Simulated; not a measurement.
# V2Cu4O8, a composed functional: a self-consistent calculation at fixed positions

Program: an electronic-structure code (development build), plane waves with its own PAW datasets. The cell is a known structure type with other elements put in, at an estimated volume. It was generated, and needn't be a real material.

## Input

Lengths are in Å, energies in eV and positions fractional. Keys for the starting density, mixing and convergence are left out.

```yaml
crystal:
  lattice:
    - [0.0, 4.23413358, 4.23413358]
    - [4.23413358, 0.0, 4.23413358]
    - [4.23413358, 4.23413358, 0.0]
  atoms:
    - { symbol: V, position: [0.0, 0.0, 0.0] }
    - { symbol: V, position: [0.25, 0.25, 0.25] }
    - { symbol: Cu, position: [0.625, 0.625, 0.625] }
    - { symbol: Cu, position: [0.125, 0.625, 0.625] }
    - { symbol: Cu, position: [0.625, 0.625, 0.125] }
    - { symbol: Cu, position: [0.625, 0.125, 0.625] }
    - { symbol: O, position: [0.386, 0.386, 0.386] }
    - { symbol: O, position: [0.408, 0.864, 0.864] }
    - { symbol: O, position: [0.386, 0.386, 0.842] }
    - { symbol: O, position: [0.864, 0.408, 0.864] }
    - { symbol: O, position: [0.842, 0.386, 0.386] }
    - { symbol: O, position: [0.864, 0.864, 0.864] }
    - { symbol: O, position: [0.386, 0.842, 0.386] }
    - { symbol: O, position: [0.864, 0.864, 0.408] }
kpoints:
  mp_grid: { grid: [4, 4, 4], shift: [0.0, 0.0, 0.0] }
magnetization:
  spin_polarized: false
scf:
  occupations: { method: fermi_dirac, width: 0.1336 }
  lower_state_search: "off"
hamiltonian:
  pseudopotentials: { kind: paw }
  xc:
    exchange: { pbe: { weight: 1.0, kappa: 1.223, mu: 0.2647 } }
    correlation: pbe
basis:
  ecutwfc: 420
```

## Result

- Free energy: -37029.9316 eV per cell, -2644.9951 eV per atom (its zero depends on the PAW datasets)
- Energy extrapolated to zero smearing: -37029.6677 eV per cell
- Valence electrons: 150
- k-points at the start of the run: 8
- Spin: not polarised

Electrons near each atom are the smooth valence density's integral over a sphere (radii in Å: V 1.40, Cu 1.40, O 0.95). The spheres may overlap, only waves up to 11 Å⁻¹ are summed, and the values aren't ionic charges.

| Atom | Electrons |
|---|---|
| V 1 | 12.30 |
| V 2 | 12.30 |
| Cu 3 | 19.02 |
| Cu 4 | 19.02 |
| Cu 5 | 19.02 |
| Cu 6 | 19.02 |
| O 7 | 5.65 |
| O 8 | 5.65 |
| O 9 | 5.65 |
| O 10 | 5.65 |
| O 11 | 5.65 |
| O 12 | 5.65 |
| O 13 | 5.65 |
| O 14 | 5.65 |

Long-wave Fourier components of the smooth valence density, as its integral over the cell times exp(-iG·r), in electrons:

| h k l | d, Å | Re | Im |
|---|---|---|---|
| 0 0 1 | 4.889 | -16.5 | 16.5 |
| 0 1 0 | 4.889 | -16.5 | 16.5 |
| 1 0 0 | 4.889 | -16.5 | 16.5 |
| 1 1 1 | 4.889 | -16.5 | -16.5 |
| 1 2 1 | 2.994 | 17.0 | 0.00 |
| 2 1 1 | 2.994 | 17.0 | 0.00 |
| 0 1 -1 | 2.994 | 17.0 | 0.00 |
| 1 0 -1 | 2.994 | 17.0 | 0.00 |
| 1 1 2 | 2.994 | 17.0 | 0.00 |
| 1 -1 0 | 2.994 | 17.0 | 0.00 |
| 0 1 2 | 2.553 | 25.5 | 25.5 |
| 0 2 1 | 2.553 | 25.5 | 25.5 |
| 1 0 2 | 2.553 | 25.5 | 25.5 |
| 1 1 -1 | 2.553 | 25.5 | -25.5 |

This state isn't known to be the ground state.
